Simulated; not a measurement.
# NiO2H2, a composed functional: a self-consistent calculation at fixed positions

Program: an electronic-structure code (development build), plane waves with its own PAW datasets. The cell matches entry 1548811 of the Crystallography Open Database, at 1.002 times its volume per atom.

## Input

Lengths are in Å, energies in eV and positions fractional. Keys for the starting density, mixing and convergence are left out.

```yaml
crystal:
  lattice:
    - [3.128312, 0.0, 0.0]
    - [-1.564156, 2.709199, 0.0]
    - [0.0, 0.0, 4.608227]
  atoms:
    - { symbol: Ni, position: [0.0, 0.0, 0.0], spin: 2.0 }
    - { symbol: O, position: [0.3333, 0.6667, 0.2153] }
    - { symbol: O, position: [0.6667, 0.3333, 0.7847] }
    - { symbol: H, position: [0.3333, 0.6667, 0.4537] }
    - { symbol: H, position: [0.6667, 0.3333, 0.5463] }
kpoints:
  mp_grid: { grid: [4, 4, 2], shift: [0, 0, 0] }
magnetization:
  spin_polarized: true
scf:
  occupations: { method: fermi_dirac }
hamiltonian:
  pseudopotentials: { kind: paw }
  xc: { preset: r2scan0, exx: 0.376 }
basis:
  ecutwfc: 500
```

## Result

The hybrid ran on the mesh above. Its free energy and density were then corrected to a 7×7×4 mesh, by adding the change that an r2SCAN run showed between the two meshes.

- Free energy: -7010.6249 eV per cell, -1402.1250 eV per atom (its zero depends on the PAW datasets)
- Valence electrons: 32
- k-points at the start of the run: 14
- Spin: collinear
- Total spin moment of the cell: about 2.0 μB

Electrons near each atom are the smooth valence density's integral over a sphere (radii in Å: Ni 1.38, O 0.95, H 0.66). The spheres may overlap, only waves up to 11 Å⁻¹ are summed, and the values aren't ionic charges. The spin moments are the program's own, from other spheres that don't overlap.

| Atom | Electrons | Spin moment, μB |
|---|---|---|
| Ni 1 | 17.64 | 1.79 |
| O 2 | 5.83 | 0.06 |
| O 3 | 5.83 | 0.06 |
| H 4 | 0.77 | 0.00 |
| H 5 | 0.77 | 0.00 |

Long-wave Fourier components of the smooth valence density, as its integral over the cell times exp(-iG·r), in electrons:

| h k l | d, Å | Re | Im |
|---|---|---|---|
| 0 0 1 | 4.608 | 16.6 | 0.00 |
| 0 1 0 | 2.709 | 8.17 | 0.00 |
| 1 0 0 | 2.709 | 8.17 | 0.00 |
| 1 -1 0 | 2.709 | 8.16 | 0.00 |
| 0 1 1 | 2.336 | 17.8 | 0.00 |
| 0 1 -1 | 2.336 | 4.91 | 0.00 |
| 1 0 1 | 2.336 | 4.91 | 0.00 |
| 1 0 -1 | 2.336 | 17.8 | 0.00 |
| 1 -1 1 | 2.336 | 17.8 | 0.00 |
| 1 -1 -1 | 2.336 | 4.91 | 0.00 |
| 0 0 2 | 2.304 | 5.54 | 0.00 |
| 0 1 2 | 1.755 | 12.9 | 0.00 |
| 0 1 -2 | 1.755 | 9.93 | 0.00 |
| 1 0 2 | 1.755 | 9.93 | 0.00 |

This state isn't known to be the ground state.
